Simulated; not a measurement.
# Mg6Pt2, a composed functional: a self-consistent calculation at fixed positions

Program: an electronic-structure code (development build), plane waves with its own PAW datasets. The cell matches entry 1523605 of the Crystallography Open Database, at 1.035 times its volume per atom.

## Input

Lengths are in Å, energies in eV and positions fractional. Keys for the starting density, mixing and convergence are left out.

```yaml
crystal:
  lattice:
    - [4.630238, 0.0, 0.0]
    - [-2.315119, 4.009905, 0.0]
    - [0.0, 0.0, 8.418798]
  atoms:
    - { symbol: Mg, position: [0.0, 0.0, 0.25] }
    - { symbol: Mg, position: [0.0, 0.0, 0.75] }
    - { symbol: Pt, position: [0.3333, 0.6667, 0.25] }
    - { symbol: Pt, position: [0.6666, 0.3333, 0.75] }
    - { symbol: Mg, position: [0.3333, 0.6667, 0.583] }
    - { symbol: Mg, position: [0.6666, 0.3333, 0.083] }
    - { symbol: Mg, position: [0.3333, 0.6667, 0.917] }
    - { symbol: Mg, position: [0.6667, 0.3334, 0.417] }
kpoints:
  mp_grid: { grid: [5, 5, 2], shift: [0.0, 0.0, 0.0] }
magnetization:
  spin_polarized: false
scf:
  occupations: { method: cold, width: 0.0199 }
  lower_state_search: "off"
hamiltonian:
  pseudopotentials: { kind: paw }
  xc: { exchange: r2scan, correlation: pbesol }
basis:
  ecutwfc: 500
```

## Result

- Free energy: -36674.8689 eV per cell, -4584.3586 eV per atom (its zero depends on the PAW datasets)
- Energy extrapolated to zero smearing: -36674.8684 eV per cell
- Valence electrons: 96
- k-points at the start of the run: 26
- Spin: not polarised

Electrons near each atom are the smooth valence density's integral over a sphere (radii in Å: Mg 1.40, Pt 1.40). The spheres may overlap, only waves up to 11 Å⁻¹ are summed, and the values aren't ionic charges.

| Atom | Electrons |
|---|---|
| Mg 1 | 9.08 |
| Mg 2 | 9.08 |
| Pt 3 | 17.04 |
| Pt 4 | 17.04 |
| Mg 5 | 8.96 |
| Mg 6 | 8.96 |
| Mg 7 | 8.96 |
| Mg 8 | 8.96 |

Long-wave Fourier components of the smooth valence density, as the integral over the cell of the density times exp(-iG·r), in electrons:

| h k l | d, Å | Re | Im |
|---|---|---|---|
| 0 0 2 | 4.209 | -27.8 | 0.00 |
| 0 1 0 | 4.010 | -13.7 | 0.00 |
| 1 0 0 | 4.010 | -13.7 | -0.01 |
| 1 -1 0 | 4.010 | -13.7 | -0.01 |
| 0 1 1 | 3.620 | 8.80 | 0.00 |
| 0 1 -1 | 3.620 | -8.80 | 0.00 |
| 1 0 1 | 3.620 | -8.80 | -0.01 |
| 1 0 -1 | 3.620 | 8.80 | 0.00 |
| 1 -1 1 | 3.620 | 8.80 | 0.00 |
| 1 -1 -1 | 3.620 | -8.80 | 0.00 |
| 0 1 2 | 2.903 | -10.5 | 0.00 |
| 0 1 -2 | 2.903 | -10.5 | 0.00 |
| 1 0 2 | 2.903 | -10.5 | 0.01 |
| 1 0 -2 | 2.903 | -10.5 | 0.00 |

This state isn't known to be the ground state.
